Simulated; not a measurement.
# Nb6Si6C2, PBE: a self-consistent calculation at fixed positions

Program: an electronic-structure code (development build), plane waves with its own PAW datasets. The cell is a known structure type with other elements put in, then strained and with its atoms displaced. It was generated, and needn't be a real material.

## Input

Lengths are in Å, energies in eV and positions fractional. Keys for the starting density, mixing and convergence are left out.

```yaml
crystal:
  lattice:
    - [3.662626, -0.02583, 0.079034]
    - [1.944889, -15.680768, -0.19765]
    - [-0.075737, -0.051688, -3.414248]
  atoms:
    - { symbol: Nb, position: [0.179682, 0.569182, 0.713456] }
    - { symbol: Nb, position: [0.79214, 0.421663, 0.308267] }
    - { symbol: Si, position: [0.981347, 0.020638, 0.734987] }
    - { symbol: Si, position: [0.001963, 0.971764, 0.269486] }
    - { symbol: Nb, position: [0.660288, 0.71527, 0.237604] }
    - { symbol: Nb, position: [0.419725, 0.278919, 0.747572] }
    - { symbol: Nb, position: [0.575942, 0.902291, 0.735546] }
    - { symbol: Nb, position: [0.474436, 0.100501, 0.228018] }
    - { symbol: Si, position: [0.953185, 0.159587, 0.747251] }
    - { symbol: Si, position: [0.077213, 0.834283, 0.216765] }
    - { symbol: Si, position: [0.169231, 0.775503, 0.766666] }
    - { symbol: Si, position: [0.88817, 0.234947, 0.265626] }
    - { symbol: C, position: [0.683575, 0.577128, 0.224693] }
    - { symbol: C, position: [0.287706, 0.428282, 0.756062] }
kpoints:
  mp_grid: { grid: [5, 2, 5], shift: [0.5, 0.0, 0.5] }
magnetization:
  spin_polarized: false
scf:
  occupations: { method: fermi_dirac }
  lower_state_search: "off"
hamiltonian:
  pseudopotentials: { kind: paw }
  xc: pbe
basis:
  ecutwfc: 420
```

## Result

- Free energy: -31622.1035 eV per cell, -2258.7217 eV per atom (its zero depends on the PAW datasets)
- Energy extrapolated to zero smearing: -31621.9730 eV per cell
- Valence electrons: 110
- k-points at the start of the run: 26
- Spin: not polarised

Electrons near each atom are the smooth valence density's integral over a sphere (radii in Å: Nb 1.40, Si 1.40, C 1.06). The spheres may overlap, only waves up to 11 Å⁻¹ are summed, and the values aren't ionic charges.

| Atom | Electrons |
|---|---|
| Nb 1 | 11.09 |
| Nb 2 | 11.05 |
| Si 3 | 5.03 |
| Si 4 | 5.06 |
| Nb 5 | 11.57 |
| Nb 6 | 11.61 |
| Nb 7 | 11.72 |
| Nb 8 | 11.63 |
| Si 9 | 4.69 |
| Si 10 | 4.92 |
| Si 11 | 4.63 |
| Si 12 | 4.46 |
| C 13 | 3.62 |
| C 14 | 3.64 |

Long-wave Fourier components of the smooth valence density, as its integral over the cell times exp(-iG·r), in electrons:

| h k l | d, Å | Re | Im |
|---|---|---|---|
| 0 1 0 | 15.661 | -1.57 | -0.58 |
| 0 2 0 | 7.831 | 1.15 | 0.36 |
| 0 3 0 | 5.220 | -1.75 | 0.79 |
| 0 4 0 | 3.915 | -3.85 | 0.64 |
| 1 1 0 | 3.641 | -13.6 | 4.28 |
| 1 0 0 | 3.628 | -14.3 | 5.30 |
| 1 2 0 | 3.470 | 1.55 | -1.85 |
| 1 -1 0 | 3.437 | -2.67 | -1.97 |
| 0 0 1 | 3.411 | -3.17 | 0.48 |
| 0 1 1 | 3.354 | 5.57 | 1.07 |
| 0 1 -1 | 3.311 | 1.42 | 0.96 |
| 1 3 0 | 3.181 | 7.20 | 2.74 |
| 0 2 1 | 3.163 | -12.9 | -1.55 |
| 1 -2 0 | 3.139 | 12.8 | -1.31 |

This state isn't known to be the ground state.
